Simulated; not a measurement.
# Ce4Ni4Sn4, PBE: a self-consistent calculation at fixed positions

Program: an electronic-structure code (development build), plane waves with its own PAW datasets. The cell matches entry 1527509 of the Crystallography Open Database, at 1.009 times its volume per atom.

## Input

Lengths are in Å, energies in eV and positions fractional. Keys for the starting density, mixing and convergence are left out.

```yaml
crystal:
  lattice:
    - [7.563476, 0.0, 0.0]
    - [0.0, 7.638689, 0.0]
    - [0.0, 0.0, 4.614001]
  atoms:
    - { symbol: Ce, position: [0.48165, 0.19701, 0.75] }
    - { symbol: Ce, position: [0.51835, 0.80299, 0.25] }
    - { symbol: Ce, position: [0.01835, 0.69701, 0.25] }
    - { symbol: Ce, position: [0.98165, 0.30299, 0.75] }
    - { symbol: Ni, position: [0.6892, 0.5821, 0.7479] }
    - { symbol: Ni, position: [0.3108, 0.4179, 0.2479] }
    - { symbol: Ni, position: [0.8108, 0.0821, 0.2479] }
    - { symbol: Ni, position: [0.1892, 0.9179, 0.7479] }
    - { symbol: Sn, position: [0.81428, 0.90024, 0.7567] }
    - { symbol: Sn, position: [0.18572, 0.09976, 0.2567] }
    - { symbol: Sn, position: [0.68572, 0.40024, 0.2567] }
    - { symbol: Sn, position: [0.31428, 0.59976, 0.7567] }
kpoints:
  mp_grid: { grid: [3, 3, 4], shift: [0.5, 0.5, 0.0] }
magnetization:
  spin_polarized: false
scf:
  occupations: { method: fermi_dirac }
  lower_state_search: "off"
hamiltonian:
  pseudopotentials: { kind: paw }
  xc: pbe
basis:
  ecutwfc: 420
```

## Result

- Free energy: -73765.2763 eV per cell, -6147.1064 eV per atom (its zero depends on the PAW datasets)
- Energy extrapolated to zero smearing: -73764.8773 eV per cell
- Valence electrons: 176
- k-points at the start of the run: 12
- Spin: not polarised

Electrons near each atom are the smooth valence density's integral over a sphere (radii in Å: Ce 1.40, Ni 1.38, Sn 1.40). The spheres may overlap, only waves up to 11 Å⁻¹ are summed, and the values aren't ionic charges.

| Atom | Electrons |
|---|---|
| Ce 1 | 9.32 |
| Ce 2 | 9.32 |
| Ce 3 | 9.32 |
| Ce 4 | 9.32 |
| Ni 5 | 17.53 |
| Ni 6 | 17.53 |
| Ni 7 | 17.53 |
| Ni 8 | 17.53 |
| Sn 9 | 12.44 |
| Sn 10 | 12.44 |
| Sn 11 | 12.44 |
| Sn 12 | 12.44 |

Long-wave Fourier components of the smooth valence density, as the integral over the cell of the density times exp(-iG·r), in electrons:

| h k l | d, Å | Re | Im |
|---|---|---|---|
| 1 1 0 | 5.375 | 24.9 | 0.00 |
| 1 -1 0 | 5.375 | 24.9 | 0.00 |
| 0 1 1 | 3.949 | -28.5 | 0.60 |
| 0 1 -1 | 3.949 | 28.5 | 0.60 |
| 0 2 0 | 3.819 | 22.9 | 0.00 |
| 2 0 0 | 3.782 | -45.8 | 0.00 |
| 1 1 1 | 3.501 | 20.5 | 1.79 |
| 1 1 -1 | 3.501 | -20.5 | 1.79 |
| 1 -1 1 | 3.501 | 20.5 | 1.79 |
| 1 -1 -1 | 3.501 | -20.5 | 1.79 |
| 1 2 0 | 3.409 | 12.7 | 0.00 |
| 1 -2 0 | 3.409 | -12.7 | 0.00 |
| 2 1 0 | 3.389 | 9.10 | 0.00 |
| 2 -1 0 | 3.389 | -9.10 | 0.00 |

This state isn't known to be the ground state. Spin polarisation was switched off, and a magnetic state may lie much lower.
